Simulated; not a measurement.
# NpAs, a composed functional: a self-consistent calculation at fixed positions

Program: an electronic-structure code (development build), plane waves with its own PAW datasets. The cell is a known structure type with other elements put in, at an estimated volume. It was generated, and needn't be a real material.

## Input

Lengths are in Å, energies in eV and positions fractional. Keys for the starting density, mixing and convergence are left out.

```yaml
crystal:
  lattice:
    - [0.0, 2.937129, 2.937129]
    - [2.937129, 0.0, 2.937129]
    - [2.937129, 2.937129, 0.0]
  atoms:
    - { symbol: Np, position: [0.0, 0.0, 0.0] }
    - { symbol: As, position: [0.5, 0.5, 0.5] }
kpoints:
  mp_grid: { grid: [5, 5, 5], shift: [0.0, 0.0, 0.0] }
magnetization:
  spin_polarized: false
scf:
  occupations: { method: fermi_dirac, width: 0.013 }
  lower_state_search: "off"
hamiltonian:
  pseudopotentials: { kind: paw }
  xc: { exchange: slater, correlation: pbe }
basis:
  ecutwfc: 420
```

## Result

- Free energy: -18806.1676 eV per cell, -9403.0838 eV per atom (its zero depends on the PAW datasets)
- Energy extrapolated to zero smearing: -18806.1613 eV per cell
- Valence electrons: 30
- k-points at the start of the run: 10
- Spin: not polarised

Electrons near each atom are the smooth valence density's integral over a sphere (radii in Å: Np 1.40, As 1.40). The spheres may overlap, only waves up to 11 Å⁻¹ are summed, and the values aren't ionic charges.

| Atom | Electrons |
|---|---|
| Np 1 | 11.94 |
| As 2 | 14.18 |

Long-wave Fourier components of the smooth valence density, as the integral over the cell of the density times exp(-iG·r), in electrons:

| h k l | d, Å | Re | Im |
|---|---|---|---|
| 0 1 0 | 3.392 | -3.31 | 0.00 |
| 1 0 0 | 3.392 | -3.31 | 0.00 |
| 1 1 1 | 3.392 | -3.31 | 0.00 |
| 0 0 1 | 3.392 | -3.31 | 0.00 |
| 0 1 1 | 2.937 | 16.0 | 0.00 |
| 1 0 1 | 2.937 | 16.0 | 0.00 |
| 1 1 0 | 2.937 | 16.0 | 0.00 |
| 0 1 -1 | 2.077 | 10.6 | 0.00 |
| 1 0 -1 | 2.077 | 10.6 | 0.00 |
| 1 1 2 | 2.077 | 10.6 | 0.00 |
| 1 2 1 | 2.077 | 10.6 | 0.00 |
| 1 -1 0 | 2.077 | 10.6 | 0.00 |
| 2 1 1 | 2.077 | 10.6 | 0.00 |
| 0 2 1 | 1.771 | -4.26 | 0.00 |

This state isn't known to be the ground state.
